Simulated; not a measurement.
# Ag2O4Fe2, r2SCAN: a self-consistent calculation at fixed positions

Program: an electronic-structure code (development build), plane waves with its own PAW datasets. The cell is strained, with displaced atoms. It was generated, and needn't be a real material.

## Input

Lengths are in Å, energies in eV and positions fractional. Keys for the starting density, mixing and convergence are left out.

```yaml
crystal:
  lattice:
    - [4.467807, 2.585634, -0.009747]
    - [-1.468731, 2.550061, 0.013893]
    - [-1.503101, 0.862884, 6.002964]
  atoms:
    - { symbol: Ag, position: [0.99946, 0.987679, 6.6e-05], spin: 0.0 }
    - { symbol: Ag, position: [0.506494, 0.495974, 0.001182], spin: 0.0 }
    - { symbol: O, position: [0.056361, 0.846791, 0.330124], spin: 0.0 }
    - { symbol: O, position: [0.558779, 0.33645, 0.329407], spin: 0.0 }
    - { symbol: O, position: [0.441374, 0.670054, 0.6669], spin: 0.0 }
    - { symbol: O, position: [0.945861, 0.170715, 0.664864], spin: 0.0 }
    - { symbol: Fe, position: [0.25158, 0.251719, 0.49952], spin: 4.0 }
    - { symbol: Fe, position: [0.744684, 0.765744, 0.495029], spin: -4.0 }
kpoints:
  mp_grid: { grid: [4, 6, 3], shift: [0.0, 0.0, 0.5] }
magnetization:
  spin_polarized: true
scf:
  occupations: { method: fermi_dirac }
hamiltonian:
  pseudopotentials: { kind: paw }
  xc: r2scan
basis:
  ecutwfc: 500
```

## Result

- Free energy: -26452.0707 eV per cell, -3306.5088 eV per atom (its zero depends on the PAW datasets)
- Energy extrapolated to zero smearing: -26452.0667 eV per cell
- Valence electrons: 94
- k-points at the start of the run: 38
- Spin: collinear
- Total spin moment of the cell: about 0.0 μB

Electrons near each atom are the smooth valence density's integral over a sphere (radii in Å: Ag 1.40, O 0.95, Fe 1.40). The spheres may overlap, only waves up to 11 Å⁻¹ are summed, and the values aren't ionic charges. The spin moments are the program's own, from other spheres that don't overlap.

| Atom | Electrons | Spin moment, μB |
|---|---|---|
| Ag 1 | 18.34 | 0.00 |
| Ag 2 | 18.36 | 0.00 |
| O 3 | 5.81 | 0.10 |
| O 4 | 5.83 | -0.11 |
| O 5 | 5.81 | 0.10 |
| O 6 | 5.80 | -0.09 |
| Fe 7 | 16.12 | 3.80 |
| Fe 8 | 16.12 | -3.77 |

Long-wave Fourier components of the smooth valence density, as the integral over the cell of the density times exp(-iG·r), in electrons:

| h k l | d, Å | Re | Im |
|---|---|---|---|
| 0 0 1 | 5.994 | -5.83 | -0.77 |
| 1 0 0 | 5.107 | -0.48 | 0.64 |
| 1 0 -1 | 4.201 | -0.11 | 0.59 |
| 1 0 1 | 3.635 | 0.97 | 0.77 |
| 0 0 2 | 2.997 | 38.5 | 0.31 |
| 0 1 1 | 2.864 | -0.99 | 0.61 |
| 0 1 0 | 2.852 | 1.15 | 0.41 |
| 1 0 -2 | 2.767 | 0.35 | 0.46 |
| 2 0 0 | 2.554 | 13.8 | -1.40 |
| 1 -1 -1 | 2.532 | 13.9 | -2.20 |
| 1 1 0 | 2.531 | 14.0 | 1.07 |
| 2 0 -1 | 2.483 | 44.4 | -0.65 |
| 1 1 1 | 2.465 | 43.5 | 0.03 |
| 1 -1 0 | 2.450 | 43.5 | -0.08 |

This state isn't known to be the ground state.
